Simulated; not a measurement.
# Cs2PtCl6, PBE: a self-consistent calculation at fixed positions

Program: an electronic-structure code (development build), plane waves with its own PAW datasets. The cell is strained, with displaced atoms. It was generated, and needn't be a real material.

## Input

Lengths are in Å, energies in eV and positions fractional. Keys for the starting density, mixing and convergence are left out.

```yaml
crystal:
  lattice:
    - [-0.049809, 5.069297, 5.140428]
    - [5.035603, -0.001376, 5.091995]
    - [5.062061, 5.047321, -0.027833]
  atoms:
    - { symbol: Cs, position: [0.237588, 0.247721, 0.275302] }
    - { symbol: Cs, position: [0.684871, 0.726577, 0.80923] }
    - { symbol: Pt, position: [0.972764, 0.941327, 0.038133] }
    - { symbol: Cl, position: [0.791861, 0.205566, 0.269273] }
    - { symbol: Cl, position: [0.271037, 0.753596, 0.205528] }
    - { symbol: Cl, position: [0.222679, 0.77784, 0.760573] }
    - { symbol: Cl, position: [0.69586, 0.238639, 0.753501] }
    - { symbol: Cl, position: [0.230765, 0.231329, 0.754367] }
    - { symbol: Cl, position: [0.752902, 0.767276, 0.20223] }
kpoints:
  mp_grid: { grid: [3, 3, 3], shift: [0.5, 0.0, 0.5] }
magnetization:
  spin_polarized: false
scf:
  occupations: { method: gaussian, width: 0.0236 }
  lower_state_search: "off"
hamiltonian:
  pseudopotentials: { kind: paw }
  xc: pbe
basis:
  ecutwfc: 420
```

## Result

- Free energy: -30349.7972 eV per cell, -3372.1997 eV per atom (its zero depends on the PAW datasets)
- Energy extrapolated to zero smearing: -30349.7972 eV per cell
- Valence electrons: 78
- k-points at the start of the run: 14
- Spin: not polarised

Electrons near each atom are the smooth valence density's integral over a sphere (radii in Å: Cs 1.40, Pt 1.40, Cl 1.28). The spheres may overlap, only waves up to 11 Å⁻¹ are summed, and the values aren't ionic charges.

| Atom | Electrons |
|---|---|
| Cs 1 | 6.70 |
| Cs 2 | 6.72 |
| Pt 3 | 17.04 |
| Cl 4 | 6.14 |
| Cl 5 | 6.17 |
| Cl 6 | 6.24 |
| Cl 7 | 6.07 |
| Cl 8 | 6.12 |
| Cl 9 | 6.53 |

Long-wave Fourier components of the smooth valence density, as the integral over the cell of the density times exp(-iG·r), in electrons:

| h k l | d, Å | Re | Im |
|---|---|---|---|
| 1 0 0 | 5.920 | 13.8 | 1.73 |
| 0 0 1 | 5.886 | 19.6 | -3.31 |
| 0 1 0 | 5.846 | 18.0 | 5.39 |
| 1 1 1 | 5.844 | 14.8 | 4.18 |
| 1 1 0 | 5.130 | 12.4 | 4.76 |
| 0 1 1 | 5.073 | 13.9 | 7.71 |
| 1 0 1 | 5.059 | 13.5 | -2.76 |
| 1 0 -1 | 3.634 | 9.21 | 8.99 |
| 2 1 1 | 3.609 | 10.7 | 1.88 |
| 0 1 -1 | 3.595 | 9.12 | 13.0 |
| 1 -1 0 | 3.591 | 12.4 | -0.64 |
| 1 2 1 | 3.580 | 8.67 | 9.70 |
| 1 1 2 | 3.574 | 11.7 | 0.14 |
| 2 1 0 | 3.104 | 6.65 | 7.40 |

This state isn't known to be the ground state.
